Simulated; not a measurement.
# CoRbO2, PBEsol with spin-orbit coupling: a self-consistent calculation at fixed positions

Program: an electronic-structure code (development build), plane waves with its own PAW datasets. The cell is a known structure type with other elements put in, at an estimated volume. It was generated, and needn't be a real material.

## Input

Lengths are in Å, energies in eV and positions fractional. Keys for the starting density, mixing and convergence are left out.

```yaml
crystal:
  lattice:
    - [1.703422, 2.950414, 0.0]
    - [-1.703422, 2.950414, 0.0]
    - [0.0, -1.966943, 6.111971]
  atoms:
    - { symbol: Co, position: [0.5, 0.5, 0.5], spin: 3, spin_axis: [0.0, -0.30635, 0.95192] }
    - { symbol: Rb, position: [0.0, 0.0, 0.0] }
    - { symbol: O, position: [0.22, 0.22, 0.66] }
    - { symbol: O, position: [0.78, 0.78, 0.34] }
kpoints:
  mp_grid: { grid: [6, 6, 3], shift: [0.0, 0.0, 0.5] }
magnetization:
  noncollinear: true
  spin_orbit: true
scf:
  occupations: { method: fermi_dirac }
hamiltonian:
  pseudopotentials: { kind: paw_fr }
  xc: pbesol
basis:
  ecutwfc: 420
```

## Result

- Free energy: -9430.2168 eV per cell, -2357.5542 eV per atom (its zero depends on the PAW datasets)
- Energy extrapolated to zero smearing: -9430.1232 eV per cell
- Valence electrons: 38
- k-points at the start of the run: 34
- Spin: spinor wavefunctions
- Total spin moment of the cell: about (0.0, -3.2, 0.0) μB

Electrons near each atom are the smooth valence density's integral over a sphere (radii in Å: Co 1.39, Rb 1.40, O 0.95). The spheres may overlap, only waves up to 11 Å⁻¹ are summed, and the values aren't ionic charges. The spin moments are the program's own, under a smooth weight round each atom that overlaps its neighbours', so an atom can show some of a neighbour's spin and they needn't add up to the total.

| Atom | Electrons | Spin moment (x, y, z), μB |
|---|---|---|
| Co 1 | 16.05 | 0.00, -2.46, -0.03 |
| Rb 2 | 7.54 | 0.00, -0.01, 0.00 |
| O 3 | 5.48 | 0.00, -0.39, 0.00 |
| O 4 | 5.48 | 0.00, -0.39, 0.00 |

Long-wave Fourier components of the smooth valence density, as the integral over the cell of the density times exp(-iG·r), in electrons:

| h k l | d, Å | Re | Im |
|---|---|---|---|
| 0 0 1 | 6.112 | -14.4 | 0.00 |
| 0 0 2 | 3.056 | 12.7 | 0.00 |
| 1 1 -1 | 2.913 | -6.54 | 0.00 |
| 0 1 0 | 2.913 | -6.54 | 0.00 |
| 1 0 0 | 2.913 | -6.54 | 0.00 |
| 1 1 0 | 2.809 | 7.84 | 0.00 |
| 0 1 -1 | 2.809 | 7.84 | 0.00 |
| 1 0 -1 | 2.809 | 7.84 | 0.00 |
| 1 1 -2 | 2.481 | 19.8 | 0.00 |
| 0 1 1 | 2.481 | 19.8 | 0.00 |
| 1 0 1 | 2.481 | 19.8 | 0.00 |
| 1 1 1 | 2.299 | -2.30 | 0.00 |
| 0 1 -2 | 2.299 | -2.30 | 0.00 |
| 1 0 -2 | 2.299 | -2.30 | 0.00 |

This state isn't known to be the ground state.
